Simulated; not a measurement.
# YOs2Si2, a composed functional: a self-consistent calculation at fixed positions

Program: an electronic-structure code (development build), plane waves with its own PAW datasets. The cell is strained, with displaced atoms. It was generated, and needn't be a real material.

## Input

Lengths are in Å, energies in eV and positions fractional. Keys for the starting density, mixing and convergence are left out.

```yaml
crystal:
  lattice:
    - [-0.002685, 4.206614, -0.018604]
    - [4.257571, -0.002685, -0.042854]
    - [2.177654, 2.123762, -5.04749]
  atoms:
    - { symbol: "Y", position: [0.008629, 0.011525, 0.005819] }
    - { symbol: Os, position: [0.754488, 0.246163, 0.507283] }
    - { symbol: Os, position: [0.224066, 0.744669, 0.523797] }
    - { symbol: Si, position: [0.352735, 0.381167, 0.25054] }
    - { symbol: Si, position: [0.617967, 0.637997, 0.76406] }
kpoints:
  mp_grid: { grid: [5, 5, 4], shift: [0.5, 0.5, 0.5] }
magnetization:
  spin_polarized: false
scf:
  occupations: { method: fermi_dirac }
  lower_state_search: "off"
hamiltonian:
  pseudopotentials: { kind: paw }
  xc: { exchange: { pbe: 0.41, slater: 0.59 }, correlation: lda }
basis:
  ecutwfc: 420
```

## Result

- Free energy: -27587.4801 eV per cell, -5517.4960 eV per atom (its zero depends on the PAW datasets)
- Energy extrapolated to zero smearing: -27587.4321 eV per cell
- Valence electrons: 51
- k-points at the start of the run: 50
- Spin: not polarised

Electrons near each atom are the smooth valence density's integral over a sphere (radii in Å: Y 1.40, Os 1.40, Si 1.40). The spheres may overlap, only waves up to 11 Å⁻¹ are summed, and the values aren't ionic charges.

| Atom | Electrons |
|---|---|
| Y 1 | 8.81 |
| Os 2 | 14.97 |
| Os 3 | 14.96 |
| Si 4 | 3.82 |
| Si 5 | 3.94 |

Long-wave Fourier components of the smooth valence density, as its integral over the cell times exp(-iG·r), in electrons:

| h k l | d, Å | Re | Im |
|---|---|---|---|
| 0 0 1 | 5.016 | -17.5 | 2.24 |
| 0 1 1 | 3.947 | 2.80 | -0.36 |
| 1 0 1 | 3.892 | 2.82 | -0.73 |
| 0 1 0 | 3.891 | 4.01 | -0.34 |
| 1 0 0 | 3.867 | 6.39 | -0.46 |
| 1 -1 0 | 2.994 | -10.8 | -0.25 |
| 1 1 1 | 2.990 | -10.9 | -0.87 |
| 0 1 2 | 2.656 | 6.92 | -1.06 |
| 1 0 2 | 2.629 | 5.11 | -0.54 |
| 1 0 -1 | 2.607 | 3.05 | -0.32 |
| 0 1 -1 | 2.604 | 6.16 | -0.06 |
| 1 1 2 | 2.592 | 19.7 | -2.39 |
| 1 -1 -1 | 2.580 | 19.2 | 2.27 |
| 1 -1 1 | 2.562 | 19.4 | -0.98 |

This state isn't known to be the ground state.
